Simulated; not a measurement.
# Cr3Al, PBE: a self-consistent calculation at fixed positions

Program: an electronic-structure code (development build), plane waves with its own PAW datasets. The cell is a known structure type with other elements put in, at an estimated volume. It was generated, and needn't be a real material.

## Input

Lengths are in Å, energies in eV and positions fractional. Keys for the starting density, mixing and convergence are left out.

```yaml
crystal:
  lattice:
    - [3.918182, 0.0, 0.0]
    - [0.0, 3.918182, 0.0]
    - [0.0, 0.0, 3.918182]
  atoms:
    - { symbol: Cr, position: [0.0, 0.5, 0.5], spin: -3.0 }
    - { symbol: Cr, position: [0.5, 0.0, 0.5], spin: 3.0 }
    - { symbol: Cr, position: [0.5, 0.5, 0.0], spin: -3.0 }
    - { symbol: Al, position: [0.0, 0.0, 0.0], spin: 0.0 }
kpoints:
  mp_grid: { grid: [5, 5, 5], shift: [0.5, 0.5, 0.5] }
magnetization:
  spin_polarized: true
  magnetic_field: -22.96
scf:
  occupations: { method: fermi_dirac, width: 0.0824 }
hamiltonian:
  pseudopotentials: { kind: paw }
  xc: pbe
basis:
  ecutwfc: 420
```

## Result

- Free energy: -10669.5909 eV per cell, -2667.3977 eV per atom (its zero depends on the PAW datasets)
- Energy extrapolated to zero smearing: -10669.5400 eV per cell
- Valence electrons: 45
- k-points at the start of the run: 18
- Spin: collinear
- Total spin moment of the cell: about -2.7 μB

Electrons near each atom are the smooth valence density's integral over a sphere (radii in Å: Cr 1.40, Al 1.40). The spheres may overlap, only waves up to 11 Å⁻¹ are summed, and the values aren't ionic charges. The spin moments are the program's own, from other spheres that don't overlap.

| Atom | Electrons | Spin moment, μB |
|---|---|---|
| Cr 1 | 13.29 | -2.61 |
| Cr 2 | 13.30 | 2.63 |
| Cr 3 | 13.29 | -2.61 |
| Al 4 | 2.29 | 0.04 |

Long-wave Fourier components of the smooth valence density, as its integral over the cell times exp(-iG·r), in electrons:

| h k l | d, Å | Re | Im |
|---|---|---|---|
| 0 0 1 | 3.918 | -9.73 | 0.00 |
| 0 1 0 | 3.918 | -9.74 | 0.00 |
| 1 0 0 | 3.918 | -9.73 | 0.00 |
| 0 1 1 | 2.771 | -8.49 | 0.00 |
| 0 1 -1 | 2.771 | -8.49 | 0.00 |
| 1 0 1 | 2.771 | -8.48 | 0.00 |
| 1 0 -1 | 2.771 | -8.48 | 0.00 |
| 1 1 0 | 2.771 | -8.49 | 0.00 |
| 1 -1 0 | 2.771 | -8.49 | 0.00 |
| 1 1 1 | 2.262 | 22.3 | 0.00 |
| 1 1 -1 | 2.262 | 22.3 | 0.00 |
| 1 -1 1 | 2.262 | 22.3 | 0.00 |
| 1 -1 -1 | 2.262 | 22.3 | 0.00 |
| 0 0 2 | 1.959 | 19.3 | 0.00 |

This state isn't known to be the ground state.
